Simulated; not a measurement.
# ZrO2, BLYP: a self-consistent calculation at fixed positions

Program: an electronic-structure code (development build), plane waves with its own PAW datasets. The system is an isolated atom, molecule or cluster in a periodic box.

## Input

Lengths are in Å, energies in eV and positions fractional. Keys for the starting density, mixing and convergence are left out.

```yaml
crystal:
  lattice:
    - [15.12262, 0.0, 0.0]
    - [0.0, 15.12262, 0.0]
    - [0.0, 0.0, 15.12262]
  atoms:
    - { symbol: Zr, position: [0.5, 0.5, 0.5] }
    - { symbol: O, position: [0.5, 0.5, 0.629044961] }
    - { symbol: O, position: [0.5, 0.5, 0.370955039] }
kpoints:
  mp_grid: { grid: [1, 1, 1], shift: [0.0, 0.0, 0.0] }
magnetization:
  spin_polarized: false
scf:
  occupations: { method: gaussian, width: 0.0365 }
  lower_state_search: "off"
hamiltonian:
  pseudopotentials: { kind: paw }
  xc: blyp
basis:
  ecutwfc: 420
```

## Result

- Free energy: -5331.8703 eV per cell, -1777.2901 eV per atom (its zero depends on the PAW datasets)
- Energy extrapolated to zero smearing: -5331.8703 eV per cell
- Valence electrons: 24
- k-points at the start of the run: 1
- Spin: not polarised

Electrons near each atom are the smooth valence density's integral over a sphere (radii in Å: Zr 1.40, O 0.95). The spheres may overlap, only waves up to 11 Å⁻¹ are summed, and the values aren't ionic charges.

| Atom | Electrons |
|---|---|
| Zr 1 | 10.13 |
| O 2 | 5.53 |
| O 3 | 5.53 |

Long-wave Fourier components of the smooth valence density, as its integral over the cell times exp(-iG·r), in electrons:

| h k l | d, Å | Re | Im |
|---|---|---|---|
| 0 0 1 | 15.123 | -19.3 | 0.00 |
| 0 1 0 | 15.123 | -23.5 | 0.00 |
| 1 0 0 | 15.123 | -23.5 | 0.00 |
| 0 1 1 | 10.693 | 18.9 | 0.00 |
| 0 1 -1 | 10.693 | 18.9 | 0.00 |
| 1 0 1 | 10.693 | 18.9 | 0.00 |
| 1 0 -1 | 10.693 | 18.9 | 0.00 |
| 1 1 0 | 10.693 | 23.0 | 0.00 |
| 1 -1 0 | 10.693 | 23.0 | 0.00 |
| 1 1 1 | 8.731 | -18.5 | 0.00 |
| 1 1 -1 | 8.731 | -18.5 | 0.00 |
| 1 -1 1 | 8.731 | -18.5 | 0.00 |
| 1 -1 -1 | 8.731 | -18.5 | 0.00 |
| 0 0 2 | 7.561 | 8.64 | 0.00 |

This state isn't known to be the ground state.
